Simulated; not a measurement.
# O6Ba2MoCo, PBE: a self-consistent calculation at fixed positions

Program: an electronic-structure code (development build), plane waves with its own PAW datasets. The cell is strained, with displaced atoms. It was generated, and needn't be a real material.

## Input

Lengths are in Å, energies in eV and positions fractional. Keys for the starting density, mixing and convergence are left out.

```yaml
crystal:
  lattice:
    - [0.06634, 4.070126, 4.014688]
    - [4.109565, 0.007558, 4.07347]
    - [4.062022, 4.081365, 0.055101]
  atoms:
    - { symbol: O, position: [0.7409, 0.23581, 0.288254] }
    - { symbol: O, position: [0.239922, 0.775715, 0.246866] }
    - { symbol: O, position: [0.251127, 0.748318, 0.728698] }
    - { symbol: O, position: [0.712615, 0.261614, 0.765306] }
    - { symbol: O, position: [0.240782, 0.284929, 0.712373] }
    - { symbol: O, position: [0.747051, 0.721733, 0.29012] }
    - { symbol: Ba, position: [0.262958, 0.25899, 0.243632] }
    - { symbol: Ba, position: [0.750471, 0.736358, 0.751741] }
    - { symbol: Mo, position: [0.540104, 0.473559, 0.497852] }
    - { symbol: Co, position: [0.003468, 0.993349, 0.999705] }
kpoints:
  mp_grid: { grid: [4, 4, 4], shift: [0.5, 0.0, 0.0] }
magnetization:
  spin_polarized: false
scf:
  occupations: { method: fermi_dirac }
  lower_state_search: "off"
hamiltonian:
  pseudopotentials: { kind: paw }
  xc: pbe
basis:
  ecutwfc: 420
```

## Result

- Free energy: -25391.5683 eV per cell, -2539.1568 eV per atom (its zero depends on the PAW datasets)
- Energy extrapolated to zero smearing: -25391.4814 eV per cell
- Valence electrons: 87
- k-points at the start of the run: 32
- Spin: not polarised

Electrons near each atom are the smooth valence density's integral over a sphere (radii in Å: O 0.95, Ba 1.40, Mo 1.40, Co 1.39). The spheres may overlap, only waves up to 11 Å⁻¹ are summed, and the values aren't ionic charges.

| Atom | Electrons |
|---|---|
| O 1 | 5.74 |
| O 2 | 5.62 |
| O 3 | 5.64 |
| O 4 | 5.76 |
| O 5 | 5.67 |
| O 6 | 5.74 |
| Ba 7 | 7.42 |
| Ba 8 | 7.42 |
| Mo 9 | 13.83 |
| Co 10 | 16.60 |

Long-wave Fourier components of the smooth valence density, as its integral over the cell times exp(-iG·r), in electrons:

| h k l | d, Å | Re | Im |
|---|---|---|---|
| 1 1 1 | 4.723 | 4.00 | 0.97 |
| 0 1 0 | 4.711 | 2.29 | -0.98 |
| 0 0 1 | 4.637 | 0.61 | 0.04 |
| 1 0 0 | 4.620 | 3.12 | 1.89 |
| 1 0 1 | 4.072 | 22.6 | -3.40 |
| 0 1 1 | 4.051 | 23.2 | 0.14 |
| 1 1 0 | 4.015 | 23.4 | 0.67 |
| 1 2 1 | 2.893 | 17.0 | -0.13 |
| 1 1 2 | 2.879 | 17.0 | 0.53 |
| 1 -1 0 | 2.865 | 16.3 | -5.68 |
| 0 1 -1 | 2.861 | 17.4 | 3.28 |
| 2 1 1 | 2.858 | 16.6 | -3.89 |
| 1 0 -1 | 2.812 | 16.5 | -1.95 |
| 1 2 2 | 2.464 | 7.10 | 0.16 |

This state isn't known to be the ground state.
